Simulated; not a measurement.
# AsI2NLi6, a composed functional: a self-consistent calculation at fixed positions

Program: an electronic-structure code (development build), plane waves with its own PAW datasets. The cell is a slab in vacuum. It was generated, and needn't be a real material.

## Input

Lengths are in Å, energies in eV and positions fractional. Keys for the starting density, mixing and convergence are left out.

```yaml
crystal:
  lattice:
    - [6.498528, 0.0, 0.0]
    - [-0.011402, 6.544789, 0.0]
    - [0.0, 0.0, 20.02449025]
  atoms:
    - { symbol: As, position: [0.629156, 0.410049, 0.56484957] }
    - { symbol: I, position: [0.607892, 0.916689, 0.44985457] }
    - { symbol: I, position: [0.097777, 0.426573, 0.44472446] }
    - { symbol: "N", position: [0.097105, 0.933783, 0.56531073] }
    - { symbol: Li, position: [0.896181, 0.10743, 0.55715903] }
    - { symbol: Li, position: [0.893053, 0.712908, 0.55069044] }
    - { symbol: Li, position: [0.284259, 0.760361, 0.57551978] }
    - { symbol: Li, position: [0.280825, 0.104877, 0.56380456] }
    - { symbol: Li, position: [0.585217, 0.392984, 0.42448022] }
    - { symbol: Li, position: [0.136962, 0.887534, 0.47584483] }
kpoints:
  mp_grid: { grid: [3, 3, 1], shift: [0.0, 0.5, 0.0] }
magnetization:
  spin_polarized: false
scf:
  occupations: { method: methfessel_paxton, width: 0.0152 }
  lower_state_search: "off"
hamiltonian:
  pseudopotentials: { kind: paw }
  xc:
    exchange: { pbe: { weight: 1.0, kappa: 1.219, mu: 0.1288 } }
    correlation: pbesol
efield:
  axis: 3
  dipole_correction: true
basis:
  ecutwfc: 420
```

## Result

- Free energy: -21298.6733 eV per cell, -2129.8673 eV per atom (its zero depends on the PAW datasets)
- Energy extrapolated to zero smearing: -21298.6733 eV per cell
- Valence electrons: 72
- k-points at the start of the run: 5
- Spin: not polarised

Electrons near each atom are the smooth valence density's integral over a sphere (radii in Å: As 1.40, I 1.40, N 1.02, Li 1.40). The spheres may overlap, only waves up to 11 Å⁻¹ are summed, and the values aren't ionic charges.

| Atom | Electrons |
|---|---|
| As 1 | 13.77 |
| I 2 | 15.08 |
| I 3 | 15.07 |
| N 4 | 4.90 |
| Li 5 | 3.37 |
| Li 6 | 2.90 |
| Li 7 | 3.47 |
| Li 8 | 3.65 |
| Li 9 | 2.27 |
| Li 10 | 3.06 |

Long-wave Fourier components of the smooth valence density, as its integral over the cell times exp(-iG·r), in electrons:

| h k l | d, Å | Re | Im |
|---|---|---|---|
| 0 0 1 | 20.024 | -66.3 | -0.32 |
| 0 0 2 | 10.012 | 50.9 | 0.94 |
| 0 0 3 | 6.675 | -29.6 | -2.04 |
| 0 1 0 | 6.545 | -3.86 | -2.55 |
| 1 0 0 | 6.498 | -2.16 | 5.39 |
| 0 1 1 | 6.221 | 4.20 | 1.83 |
| 0 1 -1 | 6.221 | 2.22 | 2.37 |
| 1 0 1 | 6.181 | 0.31 | -6.02 |
| 1 0 -1 | 6.181 | 3.37 | -3.94 |
| 0 1 2 | 5.478 | -3.34 | -0.29 |
| 0 1 -2 | 5.478 | 0.44 | -1.51 |
| 1 0 2 | 5.451 | 1.85 | 5.64 |
| 1 0 -2 | 5.451 | -3.76 | 2.05 |
| 0 0 4 | 5.006 | 7.26 | 3.59 |

This state isn't known to be the ground state.
